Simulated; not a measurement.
# Se8Sb2Cu6, PBE: a self-consistent calculation at fixed positions

Program: an electronic-structure code (development build), plane waves with its own PAW datasets. The cell is a known structure type with other elements put in, then strained and with its atoms displaced. It was generated, and needn't be a real material.

## Input

Lengths are in Å, energies in eV and positions fractional. Keys for the starting density, mixing and convergence are left out.

```yaml
crystal:
  lattice:
    - [-0.000808, 5.652579, 5.653782]
    - [5.687998, -0.019603, 5.672578]
    - [5.669841, 5.653217, -0.001446]
  atoms:
    - { symbol: Se, position: [0.083078, 0.147262, 0.128868] }
    - { symbol: Se, position: [0.386983, 0.886877, 0.838171] }
    - { symbol: Se, position: [0.165328, 0.102109, 0.601466] }
    - { symbol: Se, position: [0.880569, 0.359909, 0.876702] }
    - { symbol: Se, position: [0.627759, 0.14142, 0.117429] }
    - { symbol: Se, position: [0.882597, 0.865861, 0.886124] }
    - { symbol: Se, position: [0.144385, 0.631151, 0.133789] }
    - { symbol: Se, position: [0.889415, 0.88573, 0.396163] }
    - { symbol: Sb, position: [0.283407, 0.204123, 0.261825] }
    - { symbol: Sb, position: [0.758596, 0.719503, 0.780361] }
    - { symbol: Cu, position: [0.493141, 0.0102, 0.974205] }
    - { symbol: Cu, position: [0.482408, 0.974757, 0.522209] }
    - { symbol: Cu, position: [0.957185, 0.472252, 0.564428] }
    - { symbol: Cu, position: [0.069481, 0.465338, 0.978804] }
    - { symbol: Cu, position: [0.541777, 0.491909, 0.970237] }
    - { symbol: Cu, position: [0.982101, 0.946979, 0.541251] }
kpoints:
  mp_grid: { grid: [3, 3, 3], shift: [0.0, 0.0, 0.5] }
magnetization:
  spin_polarized: false
scf:
  occupations: { method: fermi_dirac }
  lower_state_search: "off"
hamiltonian:
  pseudopotentials: { kind: paw }
  xc: pbe
basis:
  ecutwfc: 420
```

## Result

- Free energy: -96458.0648 eV per cell, -6028.6290 eV per atom (its zero depends on the PAW datasets)
- Energy extrapolated to zero smearing: -96457.9776 eV per cell
- Valence electrons: 272
- k-points at the start of the run: 14
- Spin: not polarised

Electrons near each atom are the smooth valence density's integral over a sphere (radii in Å: Se 1.40, Sb 1.40, Cu 1.40). The spheres may overlap, only waves up to 11 Å⁻¹ are summed, and the values aren't ionic charges.

| Atom | Electrons |
|---|---|
| Se 1 | 15.31 |
| Se 2 | 15.54 |
| Se 3 | 15.70 |
| Se 4 | 15.75 |
| Se 5 | 15.39 |
| Se 6 | 15.22 |
| Se 7 | 14.96 |
| Se 8 | 15.54 |
| Sb 9 | 13.64 |
| Sb 10 | 13.64 |
| Cu 11 | 18.50 |
| Cu 12 | 19.29 |
| Cu 13 | 18.82 |
| Cu 14 | 18.65 |
| Cu 15 | 18.86 |
| Cu 16 | 19.23 |

Long-wave Fourier components of the smooth valence density, as its integral over the cell times exp(-iG·r), in electrons:

| h k l | d, Å | Re | Im |
|---|---|---|---|
| 0 1 0 | 6.567 | 42.8 | -2.22 |
| 0 0 1 | 6.539 | 39.3 | 23.1 |
| 1 0 0 | 6.538 | 36.7 | 0.08 |
| 1 1 1 | 6.537 | 42.7 | -6.05 |
| 0 1 1 | 5.679 | -68.1 | -16.9 |
| 1 1 0 | 5.664 | -54.2 | -6.73 |
| 1 0 1 | 5.663 | -55.9 | 4.29 |
| 1 -1 0 | 4.017 | -12.0 | -8.87 |
| 1 2 1 | 4.016 | -10.3 | -4.17 |
| 0 1 -1 | 4.012 | -12.5 | -7.84 |
| 1 0 -1 | 4.004 | -6.54 | 0.03 |
| 1 1 2 | 4.003 | -9.19 | 2.78 |
| 2 1 1 | 3.997 | -9.16 | -4.96 |
| 0 2 1 | 3.430 | -51.2 | 7.90 |

This state isn't known to be the ground state.
